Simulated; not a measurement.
# AlNi, PBE with spin-orbit coupling: a self-consistent calculation at fixed positions

Program: an electronic-structure code (development build), plane waves with its own PAW datasets. The cell matches entry 9008802 of the Crystallography Open Database, at 1.014 times its volume per atom.

## Input

Lengths are in Å, energies in eV and positions fractional. Keys for the starting density, mixing and convergence are left out.

```yaml
crystal:
  lattice:
    - [2.894538, 0.0, 0.0]
    - [0.0, 2.894538, 0.0]
    - [0.0, 0.0, 2.894538]
  atoms:
    - { symbol: Al, position: [0.0, 0.0, 0.0] }
    - { symbol: Ni, position: [0.5, 0.5, 0.5], spin: 2, spin_axis: [0.0, 0.0, 1.0] }
kpoints:
  mp_grid: { grid: [6, 6, 6], shift: [0.0, 0.0, 0.0] }
magnetization:
  noncollinear: true
  spin_orbit: true
scf:
  occupations: { method: fermi_dirac }
hamiltonian:
  pseudopotentials: { kind: paw_fr }
  xc: pbe
basis:
  ecutwfc: 420
```

## Result

- Free energy: -6378.8302 eV per cell, -3189.4151 eV per atom (its zero depends on the PAW datasets)
- Energy extrapolated to zero smearing: -6378.8136 eV per cell
- Valence electrons: 21
- k-points at the start of the run: 40
- Spin: spinor wavefunctions, with every site's spin moment under 0.01 μB

Electrons near each atom are the smooth valence density's integral over a sphere (radii in Å: Al 1.40, Ni 1.38). The spheres may overlap, only waves up to 11 Å⁻¹ are summed, and the values aren't ionic charges.

| Atom | Electrons |
|---|---|
| Al 1 | 2.46 |
| Ni 2 | 17.86 |

Long-wave Fourier components of the smooth valence density, as its integral over the cell times exp(-iG·r), in electrons:

| h k l | d, Å | Re | Im |
|---|---|---|---|
| 0 0 1 | 2.894 | -13.0 | 0.00 |
| 0 1 0 | 2.894 | -13.0 | 0.00 |
| 1 0 0 | 2.894 | -13.0 | 0.00 |
| 0 1 1 | 2.047 | 10.5 | 0.00 |
| 0 1 -1 | 2.047 | 10.5 | 0.00 |
| 1 0 1 | 2.047 | 10.5 | 0.00 |
| 1 0 -1 | 2.047 | 10.5 | 0.00 |
| 1 1 0 | 2.047 | 10.5 | 0.00 |
| 1 -1 0 | 2.047 | 10.5 | 0.00 |
| 1 1 1 | 1.671 | -9.00 | 0.00 |
| 1 1 -1 | 1.671 | -9.00 | 0.00 |
| 1 -1 1 | 1.671 | -9.00 | 0.00 |
| 1 -1 -1 | 1.671 | -9.00 | 0.00 |
| 0 0 2 | 1.447 | 7.37 | 0.00 |

This state isn't known to be the ground state.
